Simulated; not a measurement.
# Rb2Cl5Pb, r2SCAN: a self-consistent calculation at fixed positions

Program: an electronic-structure code (development build), plane waves with its own PAW datasets. The cell is a crystal's, with a point defect. It was generated, and needn't be a real material.

## Input

Lengths are in Å, energies in eV and positions fractional. Keys for the starting density, mixing and convergence are left out.

```yaml
crystal:
  lattice:
    - [0.006321, 5.114554, 5.135388]
    - [5.13682, -0.004901, 5.146611]
    - [5.092097, 5.081054, 0.039822]
  atoms:
    - { symbol: Rb, position: [0.263136, 0.241648, 0.247932] }
    - { symbol: Rb, position: [0.728801, 0.763556, 0.758936] }
    - { symbol: Cl, position: [0.74915, 0.237374, 0.255867] }
    - { symbol: Cl, position: [0.247162, 0.766802, 0.23616] }
    - { symbol: Cl, position: [0.760666, 0.245277, 0.760499] }
    - { symbol: Cl, position: [0.249438, 0.236364, 0.762595] }
    - { symbol: Cl, position: [0.74589, 0.76712, 0.228003] }
    - { symbol: Pb, position: [0.99453, 0.99219, 0.005509] }
kpoints:
  mp_grid: { grid: [3, 3, 3], shift: [0.5, 0.0, 0.0] }
magnetization:
  spin_polarized: false
scf:
  occupations: { method: fermi_dirac }
  lower_state_search: "off"
hamiltonian:
  pseudopotentials: { kind: paw }
  xc: r2scan
basis:
  ecutwfc: 500
```

## Result

- Free energy: -23906.4594 eV per cell, -2988.3074 eV per atom (its zero depends on the PAW datasets)
- Energy extrapolated to zero smearing: -23906.4107 eV per cell
- Valence electrons: 67
- k-points at the start of the run: 14
- Spin: not polarised

Electrons near each atom are the smooth valence density's integral over a sphere (radii in Å: Rb 1.40, Cl 1.28, Pb 1.40). The spheres may overlap, only waves up to 11 Å⁻¹ are summed, and the values aren't ionic charges.

| Atom | Electrons |
|---|---|
| Rb 1 | 7.43 |
| Rb 2 | 7.44 |
| Cl 3 | 6.23 |
| Cl 4 | 6.24 |
| Cl 5 | 6.25 |
| Cl 6 | 6.22 |
| Cl 7 | 6.26 |
| Pb 8 | 12.12 |

Long-wave Fourier components of the smooth valence density, as its integral over the cell times exp(-iG·r), in electrons:

| h k l | d, Å | Re | Im |
|---|---|---|---|
| 0 1 0 | 5.925 | 14.8 | -5.59 |
| 1 1 1 | 5.917 | 12.1 | -5.60 |
| 1 0 0 | 5.908 | 10.2 | 6.36 |
| 0 0 1 | 5.856 | 13.8 | -6.35 |
| 1 1 0 | 5.121 | 3.24 | 0.51 |
| 0 1 1 | 5.111 | 14.8 | 0.34 |
| 1 0 1 | 5.100 | 3.31 | 0.42 |
| 1 2 1 | 3.636 | 14.5 | -0.98 |
| 1 -1 0 | 3.624 | 14.4 | 0.71 |
| 2 1 1 | 3.624 | 5.66 | 1.35 |
| 0 1 -1 | 3.603 | 5.97 | 2.07 |
| 1 0 -1 | 3.599 | 14.4 | 0.71 |
| 1 1 2 | 3.597 | 14.5 | 0.64 |
| 2 2 1 | 3.097 | 7.42 | -2.63 |

This state isn't known to be the ground state.
